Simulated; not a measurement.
# Ni2F2, a composed functional: a self-consistent calculation at fixed positions

Program: an electronic-structure code (development build), plane waves with its own PAW datasets. The cell is a known structure type with other elements put in, at an estimated volume. It was generated, and needn't be a real material.

## Input

Lengths are in Å, energies in eV and positions fractional. Keys for the starting density, mixing and convergence are left out.

```yaml
crystal:
  lattice:
    - [2.35141109, 1.72158371, 0.0]
    - [2.35141109, -1.72158371, 0.0]
    - [0.83321707, 0.0, -5.08336061]
  atoms:
    - { symbol: Ni, position: [0.5, 0.0, 0.0], spin: 2.0 }
    - { symbol: Ni, position: [0.0, 0.5, 0.5], spin: 2.0 }
    - { symbol: F, position: [0.4281, 0.5719, 0.75], spin: 0.0 }
    - { symbol: F, position: [0.5719, 0.4281, 0.25], spin: 0.0 }
kpoints:
  mp_grid: { grid: [4, 4, 2], shift: [0, 0, 0] }
magnetization:
  spin_polarized: true
scf:
  occupations: { method: gaussian, width: 0.0273 }
  lower_state_search: full
hamiltonian:
  pseudopotentials: { kind: paw }
  xc:
    exchange: pbe
    correlation: pbe
    exx: { coeff: 0.178, omega: 0.214 }
basis:
  ecutwfc: 420
```

## Result

The hybrid ran on the mesh above. Its free energy and density were then corrected to a 6×6×4 mesh, by adding the change that a PBE run showed between the two meshes.

- Free energy: -13291.3635 eV per cell, -3322.8409 eV per atom (its zero depends on the PAW datasets)
- Valence electrons: 50
- Spin: collinear
- Total spin moment of the cell: about 0.0 μB

Electrons near each atom are the smooth valence density's integral over a sphere (radii in Å: Ni 1.38, F 0.96). The spheres may overlap, only waves up to 11 Å⁻¹ are summed, and the values aren't ionic charges. The spin moments are the program's own, from other spheres that don't overlap.

| Atom | Electrons | Spin moment, μB |
|---|---|---|
| Ni 1 | 17.85 | -0.95 |
| Ni 2 | 17.85 | 0.95 |
| F 3 | 6.82 | 0.00 |
| F 4 | 6.82 | 0.00 |

Long-wave Fourier components of the smooth valence density, as its integral over the cell times exp(-iG·r), in electrons:

| h k l | d, Å | Re | Im |
|---|---|---|---|
| 0 1 0 | 2.765 | -9.10 | 0.00 |
| 1 0 0 | 2.765 | -9.10 | 0.00 |
| 0 0 2 | 2.542 | 15.3 | 0.00 |
| 0 1 1 | 2.534 | 20.7 | 0.00 |
| 1 0 1 | 2.534 | -20.7 | 0.00 |
| 0 1 -1 | 2.336 | 27.8 | 0.00 |
| 1 0 -1 | 2.336 | -27.8 | 0.00 |
| 1 1 0 | 2.320 | -14.5 | 0.00 |
| 0 1 2 | 1.968 | 7.10 | 0.00 |
| 1 0 2 | 1.968 | 7.10 | 0.00 |
| 1 1 2 | 1.871 | -27.7 | 0.00 |
| 0 1 -2 | 1.787 | 6.48 | 0.00 |
| 1 0 -2 | 1.787 | 6.48 | 0.00 |
| 1 -1 0 | 1.722 | -14.3 | 0.00 |

This state isn't known to be the ground state.
